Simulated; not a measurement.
# CdMgC2O6BiBa2Sb2, PBEsol: a self-consistent calculation at fixed positions

Program: an electronic-structure code (development build), plane waves with its own PAW datasets. The cell is a stack of two films. It was generated, and needn't be a real material.

## Input

Lengths are in Å, energies in eV and positions fractional. Keys for the starting density, mixing and convergence are left out.

```yaml
crystal:
  lattice:
    - [4.90847, -0.053173, 0.015641]
    - [-2.518956, 5.993855, 0.263953]
    - [0.036006, 0.513984, 11.179366]
  atoms:
    - { symbol: Cd, position: [0.412158, 0.500901, 0.297288] }
    - { symbol: Mg, position: [0.703816, 0.095575, 0.133961] }
    - { symbol: C, position: [0.362974, 0.394845, 0.047847] }
    - { symbol: C, position: [0.097239, 0.845587, 0.207289] }
    - { symbol: O, position: [0.096524, 0.392203, 0.216139] }
    - { symbol: O, position: [0.917017, 0.483022, 0.07529] }
    - { symbol: O, position: [0.638967, 0.376558, 0.224186] }
    - { symbol: O, position: [0.355255, 0.839392, 0.032576] }
    - { symbol: O, position: [0.535302, 0.742397, 0.19659] }
    - { symbol: O, position: [0.808276, 0.802256, 0.046665] }
    - { symbol: Bi, position: [0.097692, 0.73607, 0.462991] }
    - { symbol: Ba, position: [0.771781, 0.080793, 0.635963] }
    - { symbol: Ba, position: [0.050039, 0.645907, 0.88938] }
    - { symbol: Sb, position: [0.324084, 0.203358, 0.891603] }
    - { symbol: Sb, position: [0.477515, 0.516721, 0.644519] }
kpoints:
  mp_grid: { grid: [4, 3, 2], shift: [0.0, 0.5, 0.0] }
magnetization:
  spin_polarized: false
scf:
  occupations: { method: fermi_dirac }
  lower_state_search: "off"
hamiltonian:
  pseudopotentials: { kind: paw }
  xc: pbesol
basis:
  ecutwfc: 420
```

## Result

- Free energy: -50709.3563 eV per cell, -3380.6238 eV per atom (its zero depends on the PAW datasets)
- Energy extrapolated to zero smearing: -50709.1467 eV per cell
- Valence electrons: 139
- k-points at the start of the run: 14
- Spin: not polarised

Electrons near each atom are the smooth valence density's integral over a sphere (radii in Å: Cd 1.40, Mg 1.40, C 1.06, O 0.95, Bi 1.40, Ba 1.40, Sb 1.40). The spheres may overlap, only waves up to 11 Å⁻¹ are summed, and the values aren't ionic charges.

| Atom | Electrons |
|---|---|
| Cd 1 | 20.36 |
| Mg 2 | 8.87 |
| C 3 | 3.09 |
| C 4 | 2.85 |
| O 5 | 5.59 |
| O 6 | 5.38 |
| O 7 | 5.50 |
| O 8 | 5.40 |
| O 9 | 5.60 |
| O 10 | 5.27 |
| Bi 11 | 12.70 |
| Ba 12 | 7.34 |
| Ba 13 | 7.58 |
| Sb 14 | 13.09 |
| Sb 15 | 13.05 |

Long-wave Fourier components of the smooth valence density, as its integral over the cell times exp(-iG·r), in electrons:

| h k l | d, Å | Re | Im |
|---|---|---|---|
| 0 0 1 | 11.144 | 15.8 | -23.5 |
| 0 1 0 | 5.947 | -29.1 | 7.26 |
| 0 0 2 | 5.572 | -6.45 | -14.1 |
| 0 1 1 | 5.458 | 17.1 | 4.21 |
| 0 1 -1 | 5.058 | 3.61 | -24.2 |
| 1 -1 0 | 4.572 | 10.7 | 3.00 |
| 1 0 0 | 4.502 | -18.1 | -13.6 |
| 1 -1 -1 | 4.272 | -17.6 | -8.51 |
| 0 1 2 | 4.266 | 19.1 | 10.7 |
| 1 0 1 | 4.236 | 3.26 | 7.72 |
| 1 -1 1 | 4.189 | 6.10 | -0.56 |
| 1 0 -1 | 4.114 | -1.79 | -2.41 |
| 0 1 -2 | 3.893 | 17.6 | 18.7 |
| 0 0 3 | 3.715 | 3.05 | 18.4 |

This state isn't known to be the ground state.
